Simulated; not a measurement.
# Sc8Sn4Ni7Pd, a composed functional: a self-consistent calculation at fixed positions

Program: an electronic-structure code (development build), plane waves with its own PAW datasets. The cell is a crystal's, with a point defect. It was generated, and needn't be a real material.

## Input

Lengths are in Å, energies in eV and positions fractional. Keys for the starting density, mixing and convergence are left out.

```yaml
crystal:
  lattice:
    - [7.325922, -0.020437, 0.012627]
    - [-0.020437, 7.287212, -0.002571]
    - [0.012035, -0.00245, 6.888931]
  atoms:
    - { symbol: Sc, position: [0.161976, 0.687931, 0.216737] }
    - { symbol: Sc, position: [0.161688, 0.644852, 0.743882] }
    - { symbol: Sc, position: [0.357059, 0.165842, 0.25697] }
    - { symbol: Sc, position: [0.332614, 0.183277, 0.767997] }
    - { symbol: Sc, position: [0.810901, 0.331581, 0.224228] }
    - { symbol: Sc, position: [0.830091, 0.321726, 0.756693] }
    - { symbol: Sc, position: [0.656415, 0.8673, 0.255862] }
    - { symbol: Sc, position: [0.647336, 0.817636, 0.766804] }
    - { symbol: Sn, position: [0.003747, 0.987759, 0.021369] }
    - { symbol: Sn, position: [0.006417, 0.018014, 0.515365] }
    - { symbol: Sn, position: [0.506161, 0.495049, 0.018624] }
    - { symbol: Sn, position: [0.506502, 0.506276, 0.490285] }
    - { symbol: Ni, position: [0.394207, 0.882852, 0.019827] }
    - { symbol: Ni, position: [0.373585, 0.912039, 0.497243] }
    - { symbol: Pd, position: [0.119032, 0.401461, 0.980871] }
    - { symbol: Ni, position: [0.124152, 0.407098, 0.507159] }
    - { symbol: Ni, position: [0.617081, 0.104802, 0.981287] }
    - { symbol: Ni, position: [0.6345, 0.116641, 0.472903] }
    - { symbol: Ni, position: [0.889249, 0.626647, 0.010195] }
    - { symbol: Ni, position: [0.887983, 0.623001, 0.451905] }
kpoints:
  mp_grid: { grid: [3, 3, 3], shift: [0.5, 0.0, 0.0] }
magnetization:
  spin_polarized: false
scf:
  occupations: { method: fermi_dirac, width: 0.0106 }
  lower_state_search: "off"
hamiltonian:
  pseudopotentials: { kind: paw }
  xc: { exchange: { b88: 0.5, slater: 0.5 }, correlation: lyp }
basis:
  ecutwfc: 420
```

## Result

- Free energy: -88027.2864 eV per cell, -4401.3643 eV per atom (its zero depends on the PAW datasets)
- Energy extrapolated to zero smearing: -88027.2821 eV per cell
- Valence electrons: 288
- k-points at the start of the run: 14
- Spin: not polarised

Electrons near each atom are the smooth valence density's integral over a sphere (radii in Å: Sc 1.40, Sn 1.40, Ni 1.38, Pd 1.40). The spheres may overlap, only waves up to 11 Å⁻¹ are summed, and the values aren't ionic charges.

| Atom | Electrons |
|---|---|
| Sc 1 | 9.73 |
| Sc 2 | 9.72 |
| Sc 3 | 9.69 |
| Sc 4 | 9.58 |
| Sc 5 | 9.64 |
| Sc 6 | 9.54 |
| Sc 7 | 9.77 |
| Sc 8 | 9.56 |
| Sn 9 | 12.32 |
| Sn 10 | 12.25 |
| Sn 11 | 12.36 |
| Sn 12 | 12.27 |
| Ni 13 | 17.79 |
| Ni 14 | 17.66 |
| Pd 15 | 17.61 |
| Ni 16 | 17.64 |
| Ni 17 | 17.82 |
| Ni 18 | 17.75 |
| Ni 19 | 17.81 |
| Ni 20 | 17.58 |

Long-wave Fourier components of the smooth valence density, as its integral over the cell times exp(-iG·r), in electrons:

| h k l | d, Å | Re | Im |
|---|---|---|---|
| 1 0 0 | 7.326 | -2.56 | 1.23 |
| 0 1 0 | 7.287 | 2.10 | 1.51 |
| 0 0 1 | 6.889 | 4.93 | -9.20 |
| 1 -1 0 | 5.181 | -48.8 | -2.44 |
| 1 1 0 | 5.152 | -43.6 | 9.06 |
| 1 0 1 | 5.027 | 5.03 | 5.43 |
| 1 0 -1 | 5.010 | -8.07 | -0.70 |
| 0 1 -1 | 5.008 | -7.97 | 8.70 |
| 0 1 1 | 5.004 | 5.91 | 1.73 |
| 1 -1 1 | 4.146 | -14.2 | 3.56 |
| 1 -1 -1 | 4.135 | 9.54 | -4.70 |
| 1 1 1 | 4.130 | 0.80 | 0.63 |
| 1 1 -1 | 4.122 | -1.98 | 2.52 |
| 2 0 0 | 3.663 | 21.3 | -4.11 |

This state isn't known to be the ground state.
